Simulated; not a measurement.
# Pd4Lu4Pb2, a composed functional: a self-consistent calculation at fixed positions

Program: an electronic-structure code (development build), plane waves with its own PAW datasets. The cell is a slab in vacuum. It was generated, and needn't be a real material.

## Input

Lengths are in Å, energies in eV and positions fractional. Keys for the starting density, mixing and convergence are left out.

```yaml
crystal:
  lattice:
    - [7.867145, 0.0, 0.0]
    - [0.082229, -7.866986, 0.0]
    - [0.0, 0.0, 19.01279388]
  atoms:
    - { symbol: Pd, position: [0.843004, 0.330038, 0.54506435], spin: 1.0 }
    - { symbol: Pd, position: [0.309152, 0.093522, 0.55293262], spin: 1.0 }
    - { symbol: Pd, position: [0.106862, 0.625513, 0.54862427], spin: 1.0 }
    - { symbol: Pd, position: [0.609873, 0.855296, 0.5442819], spin: 1.0 }
    - { symbol: Lu, position: [0.65936, 0.148699, 0.46094742] }
    - { symbol: Lu, position: [0.156208, 0.342676, 0.45732918] }
    - { symbol: Lu, position: [0.333196, 0.828381, 0.44706738] }
    - { symbol: Lu, position: [0.849259, 0.654936, 0.46478597] }
    - { symbol: Pb, position: [0.965178, 0.013818, 0.53987878] }
    - { symbol: Pb, position: [0.506993, 0.453685, 0.54309283] }
kpoints:
  mp_grid: { grid: [3, 3, 1], shift: [0.5, 0.5, 0.0] }
magnetization:
  spin_polarized: true
scf:
  occupations: { method: fermi_dirac, width: 0.0293 }
hamiltonian:
  pseudopotentials: { kind: paw }
  xc: { exchange: r2scan, correlation: pbe }
efield:
  axis: 3
  dipole_correction: true
basis:
  ecutwfc: 500
```

## Result

- Free energy: -110740.8062 eV per cell, -11074.0806 eV per atom (its zero depends on the PAW datasets)
- Energy extrapolated to zero smearing: -110740.7995 eV per cell
- Valence electrons: 200
- k-points at the start of the run: 5
- Spin: collinear
- Total spin moment of the cell: about 1.2 μB

Electrons near each atom are the smooth valence density's integral over a sphere (radii in Å: Pd 1.40, Lu 1.40, Pb 1.40). The spheres may overlap, only waves up to 11 Å⁻¹ are summed, and the values aren't ionic charges. The spin moments are the program's own, from other spheres that don't overlap.

| Atom | Electrons | Spin moment, μB |
|---|---|---|
| Pd 1 | 17.37 | 0.01 |
| Pd 2 | 17.17 | 0.00 |
| Pd 3 | 17.22 | 0.02 |
| Pd 4 | 17.20 | 0.01 |
| Lu 5 | 22.80 | 0.02 |
| Lu 6 | 22.67 | 0.05 |
| Lu 7 | 22.62 | 0.07 |
| Lu 8 | 22.76 | 0.03 |
| Pb 9 | 12.09 | -0.01 |
| Pb 10 | 12.00 | 0.00 |

Long-wave Fourier components of the smooth valence density, as its integral over the cell times exp(-iG·r), in electrons:

| h k l | d, Å | Re | Im |
|---|---|---|---|
| 0 0 1 | 19.013 | -190 | 2.21 |
| 0 0 2 | 9.506 | 161 | -3.71 |
| 0 1 0 | 7.867 | 3.81 | -2.00 |
| 1 0 0 | 7.867 | 5.43 | 0.91 |
| 0 1 1 | 7.269 | -0.93 | 2.84 |
| 0 1 -1 | 7.269 | -5.64 | 1.30 |
| 1 0 1 | 7.269 | -7.70 | -0.79 |
| 1 0 -1 | 7.269 | -3.33 | -2.96 |
| 0 0 3 | 6.338 | -120 | 3.76 |
| 0 1 2 | 6.061 | -2.24 | -3.80 |
| 0 1 -2 | 6.061 | 5.94 | -0.73 |
| 1 0 2 | 6.061 | 9.59 | 2.59 |
| 1 0 -2 | 6.061 | 1.85 | 6.37 |
| 1 1 0 | 5.592 | -24.7 | -4.09 |

This state isn't known to be the ground state.
